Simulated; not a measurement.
# Os2Si2Sm, PBE: a self-consistent calculation at fixed positions

Program: an electronic-structure code (development build), plane waves with its own PAW datasets. The cell is strained, with displaced atoms. It was generated, and needn't be a real material.

## Input

Lengths are in Å, energies in eV and positions fractional. Keys for the starting density, mixing and convergence are left out.

```yaml
crystal:
  lattice:
    - [-0.000369, 4.122082, 0.017164]
    - [4.131844, -0.000369, -0.007735]
    - [2.074884, 2.040561, -4.880649]
  atoms:
    - { symbol: Os, position: [0.769493, 0.257324, 0.500854] }
    - { symbol: Os, position: [0.286541, 0.786048, 0.489747] }
    - { symbol: Si, position: [0.374105, 0.376434, 0.255394] }
    - { symbol: Si, position: [0.626612, 0.631586, 0.775735] }
    - { symbol: Sm, position: [0.029821, 0.001918, 0.982201] }
kpoints:
  mp_grid: { grid: [5, 5, 4], shift: [0.5, 0.5, 0.0] }
magnetization:
  spin_polarized: true
scf:
  occupations: { method: fermi_dirac, width: 0.0431 }
hamiltonian:
  pseudopotentials: { kind: paw }
  xc: pbe
basis:
  ecutwfc: 420
```

## Result

- Free energy: -32287.7187 eV per cell, -6457.5437 eV per atom (its zero depends on the PAW datasets)
- Energy extrapolated to zero smearing: -32287.6891 eV per cell
- Valence electrons: 56
- k-points at the start of the run: 51
- Spin: collinear
- Total spin moment of the cell: about 5.6 μB

Electrons near each atom are the smooth valence density's integral over a sphere (radii in Å: Os 1.40, Si 1.40, Sm 1.40). The spheres may overlap, only waves up to 11 Å⁻¹ are summed, and the values aren't ionic charges. The spin moments are the program's own, from other spheres that don't overlap.

| Atom | Electrons | Spin moment, μB |
|---|---|---|
| Os 1 | 15.10 | -0.05 |
| Os 2 | 15.11 | -0.05 |
| Si 3 | 4.31 | 0.00 |
| Si 4 | 3.97 | 0.00 |
| Sm 5 | 13.81 | 5.41 |

Long-wave Fourier components of the smooth valence density, as the integral over the cell of the density times exp(-iG·r), in electrons:

| h k l | d, Å | Re | Im |
|---|---|---|---|
| 0 0 1 | 4.885 | -13.1 | 0.58 |
| 0 1 1 | 3.811 | 6.57 | 1.56 |
| 1 0 0 | 3.809 | 6.69 | -1.78 |
| 0 1 0 | 3.800 | 10.1 | -0.34 |
| 1 0 1 | 3.787 | 8.22 | -0.58 |
| 1 -1 0 | 2.918 | -7.30 | -0.72 |
| 1 1 1 | 2.918 | -6.43 | 3.97 |
| 1 0 -1 | 2.566 | 9.18 | -2.35 |
| 0 1 2 | 2.562 | 8.24 | 1.36 |
| 0 1 -1 | 2.553 | 6.22 | -0.52 |
| 1 0 2 | 2.545 | 8.25 | 0.09 |
| 1 -1 -1 | 2.515 | 21.6 | -3.02 |
| 1 1 0 | 2.509 | 20.7 | -5.87 |
| 1 1 2 | 2.502 | 21.3 | -3.56 |

This state isn't known to be the ground state. An open f shell has many self-consistent states, and a run often ends in a higher one.
